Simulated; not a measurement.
# Sr2Ni2O4, r2SCAN: a self-consistent calculation at fixed positions

Program: an electronic-structure code (development build), plane waves with its own PAW datasets. The cell is strained, with displaced atoms. It was generated, and needn't be a real material.

## Input

Lengths are in Å, energies in eV and positions fractional. Keys for the starting density, mixing and convergence are left out.

```yaml
crystal:
  lattice:
    - [3.687543, 0.041343, 0.047847]
    - [1.749321, -8.26243, -0.067663]
    - [-0.05231, -0.043829, -3.986221]
  atoms:
    - { symbol: Sr, position: [0.319853, 0.335942, 0.756596] }
    - { symbol: Sr, position: [0.666856, 0.661723, 0.248758] }
    - { symbol: Ni, position: [0.055282, 0.878902, 0.75009] }
    - { symbol: Ni, position: [0.93786, 0.12197, 0.252826] }
    - { symbol: O, position: [0.94603, 0.109563, 0.740068] }
    - { symbol: O, position: [0.050417, 0.88784, 0.24803] }
    - { symbol: O, position: [0.191156, 0.637348, 0.75844] }
    - { symbol: O, position: [0.816899, 0.359664, 0.245282] }
kpoints:
  mp_grid: { grid: [5, 2, 5], shift: [0.0, 0.0, 0.0] }
magnetization:
  spin_polarized: false
scf:
  occupations: { method: fermi_dirac, width: 0.0515 }
  lower_state_search: "off"
hamiltonian:
  pseudopotentials: { kind: paw }
  xc: r2scan
basis:
  ecutwfc: 500
```

## Result

- Free energy: -21080.2765 eV per cell, -2635.0346 eV per atom (its zero depends on the PAW datasets)
- Energy extrapolated to zero smearing: -21080.2569 eV per cell
- Valence electrons: 80
- k-points at the start of the run: 26
- Spin: not polarised

Electrons near each atom are the smooth valence density's integral over a sphere (radii in Å: Sr 1.40, Ni 1.38, O 0.95). The spheres may overlap, only waves up to 11 Å⁻¹ are summed, and the values aren't ionic charges.

| Atom | Electrons |
|---|---|
| Sr 1 | 8.06 |
| Sr 2 | 8.06 |
| Ni 3 | 17.84 |
| Ni 4 | 17.86 |
| O 5 | 5.68 |
| O 6 | 5.67 |
| O 7 | 5.63 |
| O 8 | 5.64 |

Long-wave Fourier components of the smooth valence density, as its integral over the cell times exp(-iG·r), in electrons:

| h k l | d, Å | Re | Im |
|---|---|---|---|
| 0 1 0 | 8.280 | 17.1 | -0.13 |
| 0 2 0 | 4.140 | -4.48 | -0.10 |
| 0 0 1 | 3.985 | 0.22 | -0.02 |
| 0 1 1 | 3.621 | -12.7 | 0.45 |
| 1 0 0 | 3.615 | 35.1 | 0.36 |
| 1 1 0 | 3.581 | 34.7 | 0.32 |
| 0 1 -1 | 3.561 | 11.1 | 0.25 |
| 1 -1 0 | 3.097 | 17.0 | 0.94 |
| 1 2 0 | 3.034 | 15.6 | 0.88 |
| 0 2 1 | 2.902 | -17.3 | 0.95 |
| 0 2 -1 | 2.840 | 16.7 | 0.26 |
| 0 3 0 | 2.760 | -5.53 | 0.44 |
| 1 0 -1 | 2.718 | -22.1 | -0.68 |
| 1 1 -1 | 2.691 | 20.9 | 0.75 |

This state isn't known to be the ground state.
